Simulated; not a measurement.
# Cu2Pt2, r2SCAN: a self-consistent calculation at fixed positions

Program: an electronic-structure code (development build), plane waves with its own PAW datasets. The cell is a known structure type with other elements put in, at an estimated volume. It was generated, and needn't be a real material.

## Input

Lengths are in Å, energies in eV and positions fractional. Keys for the starting density, mixing and convergence are left out.

```yaml
crystal:
  lattice:
    - [3.394823, 0.0, 0.0]
    - [-1.697412, 2.940003, 0.0]
    - [0.0, 0.0, 5.584523]
  atoms:
    - { symbol: Cu, position: [0.33333, 0.66667, 0.0] }
    - { symbol: Cu, position: [0.66666, 0.33333, 0.5] }
    - { symbol: Pt, position: [0.33333, 0.66667, 0.385] }
    - { symbol: Pt, position: [0.66666, 0.33333, 0.885] }
kpoints:
  mp_grid: { grid: [6, 6, 3], shift: [0.0, 0.0, 0.0] }
magnetization:
  spin_polarized: false
scf:
  occupations: { method: gaussian, width: 0.0252 }
  lower_state_search: "off"
hamiltonian:
  pseudopotentials: { kind: paw }
  xc: r2scan
basis:
  ecutwfc: 500
```

## Result

- Free energy: -38326.3072 eV per cell, -9581.5768 eV per atom (its zero depends on the PAW datasets)
- Energy extrapolated to zero smearing: -38326.3043 eV per cell
- Valence electrons: 74
- k-points at the start of the run: 14
- Spin: not polarised

Electrons near each atom are the smooth valence density's integral over a sphere (radii in Å: Cu 1.40, Pt 1.40). The spheres may overlap, only waves up to 11 Å⁻¹ are summed, and the values aren't ionic charges.

| Atom | Electrons |
|---|---|
| Cu 1 | 20.87 |
| Cu 2 | 20.87 |
| Pt 3 | 17.96 |
| Pt 4 | 17.96 |

Long-wave Fourier components of the smooth valence density, as its integral over the cell times exp(-iG·r), in electrons:

| h k l | d, Å | Re | Im |
|---|---|---|---|
| 0 1 0 | 2.940 | -25.1 | 0.00 |
| 1 0 0 | 2.940 | -25.1 | 0.00 |
| 1 -1 0 | 2.940 | -25.1 | 0.00 |
| 0 0 2 | 2.792 | 30.7 | 20.1 |
| 0 1 1 | 2.602 | 10.8 | 11.3 |
| 0 1 -1 | 2.602 | -10.8 | 11.3 |
| 1 0 1 | 2.602 | -10.8 | -11.3 |
| 1 0 -1 | 2.602 | 10.8 | -11.3 |
| 1 -1 1 | 2.602 | 10.8 | 11.3 |
| 1 -1 -1 | 2.602 | -10.8 | 11.3 |
| 0 1 2 | 2.025 | -12.3 | -6.55 |
| 0 1 -2 | 2.025 | -12.3 | 6.55 |
| 1 0 2 | 2.025 | -12.3 | -6.55 |
| 1 0 -2 | 2.025 | -12.3 | 6.55 |

This state isn't known to be the ground state.
